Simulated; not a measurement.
# AuZn, r2SCAN: a self-consistent calculation at fixed positions

Program: an electronic-structure code (development build), plane waves with its own PAW datasets. The cell matches entry 1510322 of the Crystallography Open Database, at 0.976 times its volume per atom.

## Input

Lengths are in Å, energies in eV and positions fractional. Keys for the starting density, mixing and convergence are left out.

```yaml
crystal:
  lattice:
    - [3.121954, 0.0, 0.0]
    - [0.0, 3.121954, 0.0]
    - [0.0, 0.0, 3.121954]
  atoms:
    - { symbol: Au, position: [0.0, 0.0, 0.0] }
    - { symbol: Zn, position: [0.5, 0.5, 0.5] }
kpoints:
  mp_grid: { grid: [6, 6, 6], shift: [0.0, 0.0, 0.0] }
magnetization:
  spin_polarized: false
scf:
  occupations: { method: fermi_dirac }
  lower_state_search: "off"
hamiltonian:
  pseudopotentials: { kind: paw }
  xc: r2scan
basis:
  ecutwfc: 500
```

## Result

- Free energy: -16489.5769 eV per cell, -8244.7884 eV per atom (its zero depends on the PAW datasets)
- Energy extrapolated to zero smearing: -16489.5637 eV per cell
- Valence electrons: 31
- k-points at the start of the run: 20
- Spin: not polarised

Electrons near each atom are the smooth valence density's integral over a sphere (radii in Å: Au 1.40, Zn 1.40). The spheres may overlap, only waves up to 11 Å⁻¹ are summed, and the values aren't ionic charges.

| Atom | Electrons |
|---|---|
| Au 1 | 17.89 |
| Zn 2 | 11.40 |

Long-wave Fourier components of the smooth valence density, as its integral over the cell times exp(-iG·r), in electrons:

| h k l | d, Å | Re | Im |
|---|---|---|---|
| 0 0 1 | 3.122 | 3.53 | 0.00 |
| 0 1 0 | 3.122 | 3.53 | 0.00 |
| 1 0 0 | 3.122 | 3.53 | 0.00 |
| 0 1 1 | 2.208 | 15.1 | 0.00 |
| 0 1 -1 | 2.208 | 15.1 | 0.00 |
| 1 0 1 | 2.208 | 15.1 | 0.00 |
| 1 0 -1 | 2.208 | 15.1 | 0.00 |
| 1 1 0 | 2.208 | 15.1 | 0.00 |
| 1 -1 0 | 2.208 | 15.1 | 0.00 |
| 1 1 1 | 1.802 | -0.05 | 0.00 |
| 1 1 -1 | 1.802 | -0.05 | 0.00 |
| 1 -1 1 | 1.802 | -0.05 | 0.00 |
| 1 -1 -1 | 1.802 | -0.05 | 0.00 |
| 0 0 2 | 1.561 | 9.31 | 0.00 |

This state isn't known to be the ground state.
